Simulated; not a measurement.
# Yb2Cs2Se6Zn2, PBE: a self-consistent calculation at fixed positions

Program: an electronic-structure code (development build), plane waves with its own PAW datasets. The cell is disordered. It was generated, and needn't be a real material.

## Input

Lengths are in Å, energies in eV and positions fractional. Keys for the starting density, mixing and convergence are left out.

```yaml
crystal:
  lattice:
    - [7.263142, -0.328905, 0.73969]
    - [-0.653262, 7.914153, -0.33979]
    - [0.594523, -0.855855, 6.849716]
  atoms:
    - { symbol: Yb, position: [0.598869, 0.125805, 0.694723] }
    - { symbol: Yb, position: [0.234266, 0.61888, 0.081565] }
    - { symbol: Cs, position: [0.813601, 0.802255, 0.906592] }
    - { symbol: Cs, position: [0.120092, 0.40382, 0.563236] }
    - { symbol: Se, position: [0.365633, 0.040849, 0.337082] }
    - { symbol: Se, position: [0.430616, 0.750609, 0.670172] }
    - { symbol: Se, position: [0.691254, 0.363874, 0.399764] }
    - { symbol: Se, position: [0.255818, 0.971983, 0.964427] }
    - { symbol: Se, position: [0.845208, 0.667233, 0.344101] }
    - { symbol: Se, position: [0.744248, 0.395607, 0.022496] }
    - { symbol: Zn, position: [0.381522, 0.282542, 0.101994] }
    - { symbol: Zn, position: [0.988465, 0.976262, 0.468534] }
kpoints:
  mp_grid: { grid: [3, 3, 3], shift: [0.5, 0.5, 0.0] }
magnetization:
  spin_polarized: false
scf:
  occupations: { method: fermi_dirac }
  lower_state_search: "off"
hamiltonian:
  pseudopotentials: { kind: paw }
  xc: pbe
basis:
  ecutwfc: 420
```

## Result

- Free energy: -78389.1640 eV per cell, -6532.4303 eV per atom (its zero depends on the PAW datasets)
- Energy extrapolated to zero smearing: -78388.9911 eV per cell
- Valence electrons: 186
- k-points at the start of the run: 14
- Spin: not polarised

Electrons near each atom are the smooth valence density's integral over a sphere (radii in Å: Yb 1.40, Cs 1.40, Se 1.40, Zn 1.40). The spheres may overlap, only waves up to 11 Å⁻¹ are summed, and the values aren't ionic charges.

| Atom | Electrons |
|---|---|
| Yb 1 | 21.95 |
| Yb 2 | 21.92 |
| Cs 3 | 6.70 |
| Cs 4 | 6.71 |
| Se 5 | 14.90 |
| Se 6 | 14.87 |
| Se 7 | 14.88 |
| Se 8 | 14.93 |
| Se 9 | 14.94 |
| Se 10 | 14.93 |
| Zn 11 | 11.15 |
| Zn 12 | 11.01 |

Long-wave Fourier components of the smooth valence density, as its integral over the cell times exp(-iG·r), in electrons:

| h k l | d, Å | Re | Im |
|---|---|---|---|
| 0 1 0 | 7.789 | 4.62 | -0.89 |
| 1 0 0 | 7.137 | -26.2 | -5.30 |
| 0 0 1 | 6.723 | 2.94 | -11.7 |
| 1 -1 0 | 5.549 | -36.1 | -41.3 |
| 0 1 -1 | 5.519 | -17.0 | -17.6 |
| 1 0 1 | 5.378 | -9.91 | -46.5 |
| 1 1 0 | 5.015 | 7.95 | 4.14 |
| 1 -1 1 | 4.901 | -39.7 | -19.9 |
| 0 1 1 | 4.746 | -17.2 | 28.5 |
| 1 0 -1 | 4.520 | 6.73 | -10.3 |
| 1 1 1 | 4.066 | 6.57 | 9.10 |
| 1 1 -1 | 3.975 | 12.0 | -2.29 |
| 0 2 0 | 3.895 | 4.68 | -11.6 |
| 1 -1 -1 | 3.847 | 23.0 | 12.5 |

This state isn't known to be the ground state.
